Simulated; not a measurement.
# Ge4Cu2Fe4, PBE: a self-consistent calculation at fixed positions

Program: an electronic-structure code (development build), plane waves with its own PAW datasets. The cell matches entry 1540756 of the Crystallography Open Database, at 1.038 times its volume per atom.

## Input

Lengths are in Å, energies in eV and positions fractional. Keys for the starting density, mixing and convergence are left out.

```yaml
crystal:
  lattice:
    - [5.039995, 0.0, 0.0]
    - [0.0, 4.019442, 0.0]
    - [0.0, 0.0, 6.8614]
  atoms:
    - { symbol: Ge, position: [0.25, 0.5, 0.803] }
    - { symbol: Ge, position: [0.75, 0.5, 0.197] }
    - { symbol: Cu, position: [0.0, 0.0, 0.0] }
    - { symbol: Cu, position: [0.5, 0.0, 0.0] }
    - { symbol: Fe, position: [0.25, 0.5, 0.154] }
    - { symbol: Fe, position: [0.75, 0.5, 0.846] }
    - { symbol: Fe, position: [0.0, 0.5, 0.5] }
    - { symbol: Fe, position: [0.5, 0.5, 0.5] }
    - { symbol: Ge, position: [0.25, 0.0, 0.374] }
    - { symbol: Ge, position: [0.75, 0.0, 0.626] }
kpoints:
  mp_grid: { grid: [4, 5, 3], shift: [0.0, 0.5, 0.0] }
magnetization:
  spin_polarized: false
scf:
  occupations: { method: methfessel_paxton, width: 0.0233 }
  lower_state_search: "off"
hamiltonian:
  pseudopotentials: { kind: paw }
  xc: pbe
basis:
  ecutwfc: 420
```

## Result

- Free energy: -48352.5404 eV per cell, -4835.2540 eV per atom (its zero depends on the PAW datasets)
- Energy extrapolated to zero smearing: -48352.5403 eV per cell
- Valence electrons: 158
- k-points at the start of the run: 18
- Spin: not polarised

Electrons near each atom are the smooth valence density's integral over a sphere (radii in Å: Ge 1.40, Cu 1.40, Fe 1.40). The spheres may overlap, only waves up to 11 Å⁻¹ are summed, and the values aren't ionic charges.

| Atom | Electrons |
|---|---|
| Ge 1 | 13.15 |
| Ge 2 | 13.15 |
| Cu 3 | 18.69 |
| Cu 4 | 18.69 |
| Fe 5 | 15.99 |
| Fe 6 | 15.99 |
| Fe 7 | 16.09 |
| Fe 8 | 16.09 |
| Ge 9 | 13.05 |
| Ge 10 | 13.05 |

Long-wave Fourier components of the smooth valence density, as its integral over the cell times exp(-iG·r), in electrons:

| h k l | d, Å | Re | Im |
|---|---|---|---|
| 0 0 1 | 6.861 | 13.3 | 0.00 |
| 1 0 1 | 4.062 | -16.6 | 0.00 |
| 1 0 -1 | 4.062 | 16.6 | 0.00 |
| 0 1 0 | 4.019 | -20.2 | 0.00 |
| 0 1 1 | 3.468 | 20.2 | 0.00 |
| 0 1 -1 | 3.468 | 20.2 | 0.00 |
| 0 0 2 | 3.431 | 30.1 | 0.00 |
| 1 1 1 | 2.857 | -12.7 | 0.00 |
| 1 1 -1 | 2.857 | 12.7 | 0.00 |
| 1 -1 1 | 2.857 | -12.7 | 0.00 |
| 1 -1 -1 | 2.857 | 12.7 | 0.00 |
| 1 0 2 | 2.836 | 9.34 | 0.00 |
| 1 0 -2 | 2.836 | -9.34 | 0.00 |
| 0 1 2 | 2.609 | 27.4 | 0.00 |

This state isn't known to be the ground state.
